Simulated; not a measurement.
# Nb2RuSr3O9, r2SCAN: a self-consistent calculation at fixed positions

Program: an electronic-structure code (development build), plane waves with its own PAW datasets. The cell is a known structure type with other elements put in, at an estimated volume. It was generated, and needn't be a real material.

## Input

Lengths are in Å, energies in eV and positions fractional. Keys for the starting density, mixing and convergence are left out.

```yaml
crystal:
  lattice:
    - [2.846935, 4.931024, 0.0]
    - [-2.846925, 4.931024, 0.0]
    - [0.0, 0.0, 6.997882]
  atoms:
    - { symbol: Nb, position: [0.3333, 0.3334, 0.174] }
    - { symbol: Nb, position: [0.6667, 0.6666, 0.826] }
    - { symbol: Ru, position: [0.0, 0.0, 0.5] }
    - { symbol: Sr, position: [0.0, 0.0, 0.0] }
    - { symbol: Sr, position: [0.3333, 0.3334, 0.6659] }
    - { symbol: Sr, position: [0.6667, 0.6666, 0.3341] }
    - { symbol: O, position: [0.5, 0.5, 0.0] }
    - { symbol: O, position: [0.0, 0.5, 0.0] }
    - { symbol: O, position: [0.5, 0.0, 0.0] }
    - { symbol: O, position: [0.1732, 0.1732, 0.3216] }
    - { symbol: O, position: [0.6536, 0.1732, 0.3216] }
    - { symbol: O, position: [0.1732, 0.6536, 0.3216] }
    - { symbol: O, position: [0.3464, 0.8268, 0.6784] }
    - { symbol: O, position: [0.8268, 0.8268, 0.6784] }
    - { symbol: O, position: [0.8268, 0.3464, 0.6784] }
kpoints:
  mp_grid: { grid: [4, 4, 3], shift: [0.0, 0.0, 0.5] }
magnetization:
  spin_polarized: false
scf:
  occupations: { method: fermi_dirac }
  lower_state_search: "off"
hamiltonian:
  pseudopotentials: { kind: paw }
  xc: r2scan
basis:
  ecutwfc: 500
```

## Result

- Free energy: -30819.9988 eV per cell, -2054.6666 eV per atom (its zero depends on the PAW datasets)
- Energy extrapolated to zero smearing: -30819.9984 eV per cell
- Valence electrons: 126
- k-points at the start of the run: 17
- Spin: not polarised

Electrons near each atom are the smooth valence density's integral over a sphere (radii in Å: Nb 1.40, Ru 1.40, Sr 1.40, O 0.95). The spheres may overlap, only waves up to 11 Å⁻¹ are summed, and the values aren't ionic charges.

| Atom | Electrons |
|---|---|
| Nb 1 | 12.37 |
| Nb 2 | 12.37 |
| Ru 3 | 15.23 |
| Sr 4 | 7.99 |
| Sr 5 | 7.98 |
| Sr 6 | 7.98 |
| O 7 | 5.79 |
| O 8 | 5.79 |
| O 9 | 5.79 |
| O 10 | 5.79 |
| O 11 | 5.79 |
| O 12 | 5.79 |
| O 13 | 5.79 |
| O 14 | 5.79 |
| O 15 | 5.79 |

Long-wave Fourier components of the smooth valence density, as its integral over the cell times exp(-iG·r), in electrons:

| h k l | d, Å | Re | Im |
|---|---|---|---|
| 0 0 1 | 6.998 | -1.91 | 0.00 |
| 1 0 0 | 4.931 | 1.73 | 0.00 |
| 1 1 0 | 4.931 | 1.73 | 0.00 |
| 0 1 0 | 4.931 | 1.71 | 0.00 |
| 1 1 1 | 4.031 | -0.41 | 0.00 |
| 1 1 -1 | 4.031 | -26.3 | 0.00 |
| 1 0 1 | 4.031 | -26.3 | 0.00 |
| 1 0 -1 | 4.031 | -0.41 | 0.00 |
| 0 1 1 | 4.031 | -26.3 | 0.00 |
| 0 1 -1 | 4.031 | -0.41 | 0.00 |
| 0 0 2 | 3.499 | -1.56 | 0.00 |
| 1 0 2 | 2.853 | 4.11 | 0.00 |
| 1 0 -2 | 2.853 | 21.8 | 0.00 |
| 1 1 2 | 2.853 | 21.8 | 0.00 |

This state isn't known to be the ground state.
